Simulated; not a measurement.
# RbCd4As3, PBE: a self-consistent calculation at fixed positions

Program: an electronic-structure code (development build), plane waves with its own PAW datasets. The cell is strained, with displaced atoms. It was generated, and needn't be a real material.

## Input

Lengths are in Å, energies in eV and positions fractional. Keys for the starting density, mixing and convergence are left out.

```yaml
crystal:
  lattice:
    - [4.681767, 0.098, 0.058401]
    - [-2.256013, 3.8792, -0.062999]
    - [-2.15188, 1.153001, 12.495336]
  atoms:
    - { symbol: Rb, position: [0.525338, 0.566356, 0.494958] }
    - { symbol: Cd, position: [0.083239, 0.982477, 0.250761] }
    - { symbol: Cd, position: [0.900207, 0.109502, 0.727745] }
    - { symbol: Cd, position: [0.320146, 0.685225, 0.900425] }
    - { symbol: Cd, position: [0.671026, 0.255637, 0.098728] }
    - { symbol: As, position: [0.223483, 0.702247, 0.686424] }
    - { symbol: As, position: [0.784611, 0.2205, 0.303288] }
    - { symbol: As, position: [0.97565, 0.910632, 0.023578] }
kpoints:
  mp_grid: { grid: [5, 5, 2], shift: [0.5, 0.5, 0.0] }
magnetization:
  spin_polarized: false
scf:
  occupations: { method: fermi_dirac }
  lower_state_search: "off"
hamiltonian:
  pseudopotentials: { kind: paw }
  xc: pbe
basis:
  ecutwfc: 420
```

## Result

- Free energy: -50854.2335 eV per cell, -6356.7792 eV per atom (its zero depends on the PAW datasets)
- Energy extrapolated to zero smearing: -50854.2231 eV per cell
- Valence electrons: 134
- k-points at the start of the run: 26
- Spin: not polarised

Electrons near each atom are the smooth valence density's integral over a sphere (radii in Å: Rb 1.40, Cd 1.40, As 1.40). The spheres may overlap, only waves up to 11 Å⁻¹ are summed, and the values aren't ionic charges.

| Atom | Electrons |
|---|---|
| Rb 1 | 7.47 |
| Cd 2 | 18.81 |
| Cd 3 | 18.77 |
| Cd 4 | 18.59 |
| Cd 5 | 18.74 |
| As 6 | 14.12 |
| As 7 | 14.16 |
| As 8 | 13.95 |

Long-wave Fourier components of the smooth valence density, as its integral over the cell times exp(-iG·r), in electrons:

| h k l | d, Å | Re | Im |
|---|---|---|---|
| 0 0 1 | 12.531 | 24.3 | -2.91 |
| 0 0 2 | 6.266 | -23.8 | -9.49 |
| 0 0 3 | 4.177 | 24.0 | -2.31 |
| 1 0 0 | 4.078 | 23.0 | 3.62 |
| 1 0 -1 | 3.991 | -19.2 | 2.86 |
| 0 1 0 | 3.911 | 24.3 | -1.24 |
| 1 -1 -1 | 3.910 | 26.7 | 1.93 |
| 1 -1 0 | 3.885 | -13.6 | 12.5 |
| 0 1 1 | 3.829 | -17.7 | -9.62 |
| 1 0 1 | 3.773 | 22.8 | -2.54 |
| 0 1 -1 | 3.645 | 33.1 | 16.5 |
| 1 -1 -2 | 3.598 | 24.5 | -12.2 |
| 1 0 -2 | 3.577 | -39.8 | 6.53 |
| 1 -1 1 | 3.538 | -37.7 | -15.4 |

This state isn't known to be the ground state.
